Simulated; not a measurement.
# Rh2V2, PBE: a self-consistent calculation at fixed positions

Program: an electronic-structure code (development build), plane waves with its own PAW datasets. The cell is strained, with displaced atoms. It was generated, and needn't be a real material.

## Input

Lengths are in Å, energies in eV and positions fractional. Keys for the starting density, mixing and convergence are left out.

```yaml
crystal:
  lattice:
    - [2.864754, -0.012624, -3.619056]
    - [0.021659, 2.803725, 0.026215]
    - [2.79046, 0.055942, 3.562246]
  atoms:
    - { symbol: Rh, position: [0.982597, 0.048199, 0.97939] }
    - { symbol: Rh, position: [0.53845, 0.919428, 0.512446] }
    - { symbol: V, position: [0.015458, 0.463993, 0.490646] }
    - { symbol: V, position: [0.535385, 0.496214, 0.945608] }
kpoints:
  mp_grid: { grid: [4, 6, 4], shift: [0.0, 0.5, 0.5] }
magnetization:
  spin_polarized: false
scf:
  occupations: { method: fermi_dirac, width: 0.0113 }
  lower_state_search: "off"
hamiltonian:
  pseudopotentials: { kind: paw }
  xc: pbe
basis:
  ecutwfc: 420
```

## Result

- Free energy: -18631.2524 eV per cell, -4657.8131 eV per atom (its zero depends on the PAW datasets)
- Energy extrapolated to zero smearing: -18631.2511 eV per cell
- Valence electrons: 60
- k-points at the start of the run: 48
- Spin: not polarised

Electrons near each atom are the smooth valence density's integral over a sphere (radii in Å: Rh 1.40, V 1.40). The spheres may overlap, only waves up to 11 Å⁻¹ are summed, and the values aren't ionic charges.

| Atom | Electrons |
|---|---|
| Rh 1 | 16.53 |
| Rh 2 | 16.56 |
| V 3 | 12.34 |
| V 4 | 12.59 |

Long-wave Fourier components of the smooth valence density, as the integral over the cell of the density times exp(-iG·r), in electrons:

| h k l | d, Å | Re | Im |
|---|---|---|---|
| 1 0 0 | 4.487 | 0.53 | 6.07 |
| 0 0 1 | 4.398 | -0.65 | 5.69 |
| 1 0 -1 | 3.590 | 7.05 | 4.28 |
| 1 0 1 | 2.827 | 3.66 | -1.45 |
| 0 1 0 | 2.803 | 2.83 | -0.08 |
| 0 1 1 | 2.390 | 0.80 | -5.53 |
| 1 1 0 | 2.378 | 0.07 | -6.10 |
| 1 -1 0 | 2.377 | 1.71 | 9.66 |
| 0 1 -1 | 2.339 | 0.85 | -4.84 |
| 2 0 0 | 2.244 | 26.6 | -5.93 |
| 1 -1 -1 | 2.230 | 24.7 | -8.57 |
| 2 0 -1 | 2.220 | -1.13 | 0.73 |
| 0 0 2 | 2.199 | 26.0 | 5.47 |
| 1 1 -1 | 2.189 | 25.8 | -2.63 |

This state isn't known to be the ground state.
